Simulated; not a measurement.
# Si4O8, r2SCAN: a self-consistent calculation at fixed positions

Program: an electronic-structure code (development build), plane waves with its own PAW datasets. The cell matches entry 9006299 of the Crystallography Open Database, at 1.005 times its volume per atom.

## Input

Lengths are in Å, energies in eV and positions fractional. Keys for the starting density, mixing and convergence are left out.

```yaml
crystal:
  lattice:
    - [3.32548566, 4.03135312, 0.0]
    - [3.32548566, -4.03135312, 0.0]
    - [0.94221509, 0.0, -5.34535946]
  atoms:
    - { symbol: Si, position: [0.03951, 0.96049, 0.5] }
    - { symbol: Si, position: [0.96049, 0.03951, 0.0] }
    - { symbol: Si, position: [0.46338, 0.63518, 0.58431] }
    - { symbol: Si, position: [0.63518, 0.46338, 0.08431] }
    - { symbol: O, position: [0.87837, 0.71741, 0.02861] }
    - { symbol: O, position: [0.71741, 0.87837, 0.52861] }
    - { symbol: O, position: [0.13936, 0.11148, 0.21801] }
    - { symbol: O, position: [0.11148, 0.13936, 0.71801] }
    - { symbol: O, position: [0.43561, 0.51047, 0.88028] }
    - { symbol: O, position: [0.51047, 0.43561, 0.38028] }
    - { symbol: O, position: [0.18405, 0.71497, 0.53926] }
    - { symbol: O, position: [0.71497, 0.18405, 0.03926] }
kpoints:
  mp_grid: { grid: [4, 4, 4], shift: [0.5, 0.5, 0.5] }
magnetization:
  spin_polarized: false
scf:
  occupations: { method: gaussian, width: 0.018 }
  lower_state_search: "off"
hamiltonian:
  pseudopotentials: { kind: paw }
  xc: r2scan
basis:
  ecutwfc: 500
```

## Result

- Free energy: -7119.2323 eV per cell, -593.2694 eV per atom (its zero depends on the PAW datasets)
- Energy extrapolated to zero smearing: -7119.2323 eV per cell
- Valence electrons: 64
- k-points at the start of the run: 20
- Spin: not polarised

Electrons near each atom are the smooth valence density's integral over a sphere (radii in Å: Si 1.40, O 0.95). The spheres may overlap, only waves up to 11 Å⁻¹ are summed, and the values aren't ionic charges.

| Atom | Electrons |
|---|---|
| Si 1 | 7.23 |
| Si 2 | 7.23 |
| Si 3 | 7.00 |
| Si 4 | 7.00 |
| O 5 | 6.00 |
| O 6 | 6.00 |
| O 7 | 6.02 |
| O 8 | 6.02 |
| O 9 | 5.99 |
| O 10 | 5.99 |
| O 11 | 6.01 |
| O 12 | 6.01 |

Long-wave Fourier components of the smooth valence density, as its integral over the cell times exp(-iG·r), in electrons:

| h k l | d, Å | Re | Im |
|---|---|---|---|
| 0 1 0 | 5.084 | 1.74 | 1.12 |
| 1 0 0 | 5.084 | 1.74 | 1.12 |
| 1 -1 0 | 4.031 | 19.2 | 0.00 |
| 0 1 1 | 3.960 | -6.09 | -8.86 |
| 1 0 1 | 3.960 | 6.09 | 8.86 |
| 0 1 -1 | 3.458 | 1.54 | -6.90 |
| 1 0 -1 | 3.458 | -1.54 | 6.90 |
| 1 1 0 | 3.275 | 12.8 | 3.52 |
| 1 -1 1 | 3.219 | -6.43 | -3.88 |
| 1 -1 -1 | 3.219 | 6.43 | -3.88 |
| 0 0 2 | 2.673 | 9.72 | -2.77 |
| 0 2 0 | 2.542 | -1.94 | -8.25 |
| 2 0 0 | 2.542 | -1.94 | -8.25 |
| 0 1 2 | 2.509 | -0.90 | 1.32 |

This state isn't known to be the ground state.
